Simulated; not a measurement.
# Bi3F6, PBEsol: a self-consistent calculation at fixed positions

Program: an electronic-structure code (development build), plane waves with its own PAW datasets. The cell is a known structure type with other elements put in, then strained and with its atoms displaced. It was generated, and needn't be a real material.

## Input

Lengths are in Å, energies in eV and positions fractional. Keys for the starting density, mixing and convergence are left out.

```yaml
crystal:
  lattice:
    - [5.970612, 0.048894, 0.104342]
    - [-2.942963, 5.017507, 0.06499]
    - [0.115404, 0.149629, 6.399499]
  atoms:
    - { symbol: Bi, position: [0.451375, 0.010092, 0.347701] }
    - { symbol: Bi, position: [0.002396, 0.470858, 0.6769] }
    - { symbol: Bi, position: [0.540204, 0.541982, 0.005553] }
    - { symbol: F, position: [0.417262, 0.279915, 0.210866] }
    - { symbol: F, position: [0.736958, 0.12431, 0.559301] }
    - { symbol: F, position: [0.832579, 0.580471, 0.859842] }
    - { symbol: F, position: [0.222848, 0.403521, 0.794915] }
    - { symbol: F, position: [0.168441, 0.734763, 0.454029] }
    - { symbol: F, position: [0.605168, 0.876179, 0.129158] }
kpoints:
  mp_grid: { grid: [4, 4, 3], shift: [0.5, 0.5, 0.0] }
magnetization:
  spin_polarized: false
scf:
  occupations: { method: fermi_dirac }
  lower_state_search: "off"
hamiltonian:
  pseudopotentials: { kind: paw }
  xc: pbesol
basis:
  ecutwfc: 420
```

## Result

- Free energy: -41508.7831 eV per cell, -4612.0870 eV per atom (its zero depends on the PAW datasets)
- Energy extrapolated to zero smearing: -41508.7028 eV per cell
- Valence electrons: 87
- k-points at the start of the run: 24
- Spin: not polarised

Electrons near each atom are the smooth valence density's integral over a sphere (radii in Å: Bi 1.40, F 0.96). The spheres may overlap, only waves up to 11 Å⁻¹ are summed, and the values aren't ionic charges.

| Atom | Electrons |
|---|---|
| Bi 1 | 13.91 |
| Bi 2 | 14.16 |
| Bi 3 | 13.73 |
| F 4 | 7.00 |
| F 5 | 6.80 |
| F 6 | 7.00 |
| F 7 | 6.96 |
| F 8 | 7.05 |
| F 9 | 6.83 |

Long-wave Fourier components of the smooth valence density, as its integral over the cell times exp(-iG·r), in electrons:

| h k l | d, Å | Re | Im |
|---|---|---|---|
| 0 0 1 | 6.391 | -0.51 | 1.32 |
| 1 0 0 | 5.169 | -14.5 | 0.12 |
| 1 -1 0 | 5.100 | -15.3 | 0.68 |
| 0 1 0 | 5.037 | -14.3 | -0.32 |
| 1 0 1 | 4.130 | -18.0 | 35.5 |
| 0 1 1 | 4.048 | -13.7 | -21.3 |
| 1 -1 1 | 3.999 | 22.8 | -1.70 |
| 1 -1 -1 | 3.974 | 37.8 | 3.15 |
| 1 0 -1 | 3.917 | -8.91 | -20.5 |
| 0 1 -1 | 3.870 | -19.1 | 29.8 |
| 0 0 2 | 3.196 | -1.72 | 0.05 |
| 2 -1 0 | 2.984 | -14.6 | 0.20 |
| 1 1 0 | 2.946 | -16.1 | 5.79 |
| 1 -2 0 | 2.908 | -14.8 | 7.04 |

This state isn't known to be the ground state.
